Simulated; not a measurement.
# Mo4, r2SCAN: a self-consistent calculation at fixed positions

Program: an electronic-structure code (development build), plane waves with its own PAW datasets. The cell is a known structure type with other elements put in, at an estimated volume. It was generated, and needn't be a real material.

## Input

Lengths are in Å, energies in eV and positions fractional. Keys for the starting density, mixing and convergence are left out.

```yaml
crystal:
  lattice:
    - [1.40769922, 2.43820468, 0.0]
    - [-1.40769922, 2.43820468, 0.0]
    - [0.0, 0.0, 9.11722181]
  atoms:
    - { symbol: Mo, position: [0.0, 0.0, 0.0], spin: 2.0 }
    - { symbol: Mo, position: [0.0, 0.0, 0.5], spin: 2.0 }
    - { symbol: Mo, position: [0.33333, 0.33334, 0.75], spin: 2.0 }
    - { symbol: Mo, position: [0.66666, 0.66667, 0.25], spin: 2.0 }
kpoints:
  mp_grid: { grid: [7, 7, 2], shift: [0.0, 0.0, 0.5] }
magnetization:
  spin_polarized: true
scf:
  occupations: { method: fermi_dirac, width: 0.0157 }
hamiltonian:
  pseudopotentials: { kind: paw }
  xc: r2scan
basis:
  ecutwfc: 500
```

## Result

- Free energy: -19868.2972 eV per cell, -4967.0743 eV per atom (its zero depends on the PAW datasets)
- Energy extrapolated to zero smearing: -19868.2948 eV per cell
- Valence electrons: 56
- k-points at the start of the run: 8
- Spin: collinear
- Total spin moment of the cell: about 0.4 μB

Electrons near each atom are the smooth valence density's integral over a sphere (radii in Å: Mo 1.40). The spheres may overlap, only waves up to 11 Å⁻¹ are summed, and the values aren't ionic charges. The spin moments are the program's own, from other spheres that don't overlap.

| Atom | Electrons | Spin moment, μB |
|---|---|---|
| Mo 1 | 12.87 | 0.08 |
| Mo 2 | 12.87 | 0.08 |
| Mo 3 | 12.87 | 0.06 |
| Mo 4 | 12.87 | 0.06 |

Long-wave Fourier components of the smooth valence density, as its integral over the cell times exp(-iG·r), in electrons:

| h k l | d, Å | Re | Im |
|---|---|---|---|
| 1 1 0 | 2.438 | 5.97 | 0.00 |
| 0 1 0 | 2.438 | 5.97 | 0.00 |
| 1 0 0 | 2.438 | 5.97 | 0.00 |
| 1 1 1 | 2.355 | -9.82 | 0.00 |
| 1 1 -1 | 2.355 | 9.82 | 0.00 |
| 0 1 1 | 2.355 | 9.82 | 0.00 |
| 0 1 -1 | 2.355 | -9.82 | 0.00 |
| 1 0 1 | 2.355 | 9.82 | 0.00 |
| 1 0 -1 | 2.355 | -9.82 | 0.00 |
| 0 0 4 | 2.279 | 21.5 | 0.00 |
| 0 1 2 | 2.150 | 14.6 | 0.00 |
| 0 1 -2 | 2.150 | 14.6 | 0.00 |
| 1 0 2 | 2.150 | 14.6 | 0.00 |
| 1 0 -2 | 2.150 | 14.6 | 0.00 |

This state isn't known to be the ground state.
